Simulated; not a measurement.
# BaO2, PBE: a self-consistent calculation at fixed positions

Program: an electronic-structure code (development build), plane waves with its own PAW datasets. The cell matches entry 9013413 of the Crystallography Open Database, at 1.042 times its volume per atom.

## Input

Lengths are in Å, energies in eV and positions fractional. Keys for the starting density, mixing and convergence are left out.

```yaml
crystal:
  lattice:
    - [0.0, 3.863774, 0.0]
    - [3.863774, 0.0, 0.0]
    - [1.931887, 1.931887, -3.457619]
  atoms:
    - { symbol: Ba, position: [0.0, 0.0, 0.0] }
    - { symbol: O, position: [0.609, 0.609, 0.782] }
    - { symbol: O, position: [0.391, 0.391, 0.218] }
kpoints:
  mp_grid: { grid: [5, 5, 5], shift: [0.0, 0.0, 0.0] }
magnetization:
  spin_polarized: false
scf:
  occupations: { method: fermi_dirac }
  lower_state_search: "off"
hamiltonian:
  pseudopotentials: { kind: paw }
  xc: pbe
basis:
  ecutwfc: 420
```

## Result

- Free energy: -7085.1176 eV per cell, -2361.7059 eV per atom (its zero depends on the PAW datasets)
- Energy extrapolated to zero smearing: -7085.1176 eV per cell
- Valence electrons: 22
- k-points at the start of the run: 18
- Spin: not polarised

Electrons near each atom are the smooth valence density's integral over a sphere (radii in Å: Ba 1.40, O 0.95). The spheres may overlap, only waves up to 11 Å⁻¹ are summed, and the values aren't ionic charges.

| Atom | Electrons |
|---|---|
| Ba 1 | 7.39 |
| O 2 | 5.63 |
| O 3 | 5.63 |

Long-wave Fourier components of the smooth valence density, as its integral over the cell times exp(-iG·r), in electrons:

| h k l | d, Å | Re | Im |
|---|---|---|---|
| 0 0 1 | 3.458 | 6.07 | 0.00 |
| 0 1 0 | 3.373 | -3.12 | 0.00 |
| 1 0 0 | 3.373 | -3.12 | 0.00 |
| 0 1 1 | 3.373 | -3.12 | 0.00 |
| 1 0 1 | 3.373 | -3.12 | 0.00 |
| 1 1 1 | 2.732 | 11.0 | 0.00 |
| 1 -1 0 | 2.732 | 11.0 | 0.00 |
| 1 1 0 | 2.144 | 2.56 | 0.00 |
| 1 -1 1 | 2.144 | 2.56 | 0.00 |
| 1 -1 -1 | 2.144 | 2.56 | 0.00 |
| 1 1 2 | 2.144 | 2.56 | 0.00 |
| 0 1 -1 | 1.980 | 3.96 | 0.00 |
| 1 0 -1 | 1.980 | 3.96 | 0.00 |
| 0 1 2 | 1.980 | 3.96 | 0.00 |

This state isn't known to be the ground state.
